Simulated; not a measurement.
# Cs4Pd2C4, revPBE: a self-consistent calculation at fixed positions

Program: an electronic-structure code (development build), plane waves with its own PAW datasets. The cell is a slab in vacuum. It was generated, and needn't be a real material.

## Input

Lengths are in Å, energies in eV and positions fractional. Keys for the starting density, mixing and convergence are left out.

```yaml
crystal:
  lattice:
    - [5.477411, 0.0, 0.0]
    - [0.574087, 5.369718, 0.0]
    - [0.0, 0.0, 16.946468]
  atoms:
    - { symbol: Cs, position: [0.424451, 0.284309, 0.049618] }
    - { symbol: Cs, position: [0.910295, 0.344535, 0.322888] }
    - { symbol: Cs, position: [0.896744, 0.764353, 0.141718] }
    - { symbol: Cs, position: [0.408289, 0.818028, 0.413749] }
    - { symbol: Pd, position: [0.414293, 0.046843, 0.231984] }
    - { symbol: Pd, position: [0.911234, 0.108813, 0.5081] }
    - { symbol: C, position: [0.410591, 0.432073, 0.232815] }
    - { symbol: C, position: [0.903024, 0.481069, 0.510152] }
    - { symbol: C, position: [0.402575, 0.664809, 0.23241] }
    - { symbol: C, position: [0.918848, 0.730083, 0.510686] }
kpoints:
  mp_grid: { grid: [4, 4, 1], shift: [0.5, 0.0, 0.0] }
magnetization:
  spin_polarized: false
scf:
  occupations: { method: methfessel_paxton, width: 0.0432 }
  lower_state_search: "off"
hamiltonian:
  pseudopotentials: { kind: paw }
  xc: revpbe
basis:
  ecutwfc: 420
```

## Result

- Free energy: -37671.4302 eV per cell, -3767.1430 eV per atom (its zero depends on the PAW datasets)
- Energy extrapolated to zero smearing: -37671.4290 eV per cell
- Valence electrons: 88
- k-points at the start of the run: 8
- Spin: not polarised

Electrons near each atom are the smooth valence density's integral over a sphere (radii in Å: Cs 1.40, Pd 1.40, C 1.06). The spheres may overlap, only waves up to 11 Å⁻¹ are summed, and the values aren't ionic charges.

| Atom | Electrons |
|---|---|
| Cs 1 | 6.69 |
| Cs 2 | 6.73 |
| Cs 3 | 6.71 |
| Cs 4 | 6.72 |
| Pd 5 | 17.47 |
| Pd 6 | 17.39 |
| C 7 | 4.27 |
| C 8 | 4.00 |
| C 9 | 4.28 |
| C 10 | 3.99 |

Long-wave Fourier components of the smooth valence density, as its integral over the cell times exp(-iG·r), in electrons:

| h k l | d, Å | Re | Im |
|---|---|---|---|
| 0 0 1 | 16.947 | -20.5 | -45.5 |
| 0 0 2 | 8.473 | 3.80 | -7.50 |
| 0 0 3 | 5.649 | -25.5 | 12.4 |
| 1 0 0 | 5.446 | -0.62 | 0.89 |
| 0 1 0 | 5.370 | 16.7 | -9.29 |
| 1 0 1 | 5.185 | -30.1 | 4.01 |
| 1 0 -1 | 5.185 | -11.7 | -28.0 |
| 0 1 1 | 5.119 | -10.0 | -5.68 |
| 0 1 -1 | 5.119 | -7.00 | 10.1 |
| 1 0 2 | 4.582 | 26.8 | 16.8 |
| 1 0 -2 | 4.582 | 25.4 | 16.0 |
| 0 1 2 | 4.536 | 0.51 | -7.18 |
| 0 1 -2 | 4.536 | 0.24 | -1.05 |
| 0 0 4 | 4.237 | 31.5 | 1.35 |

This state isn't known to be the ground state.
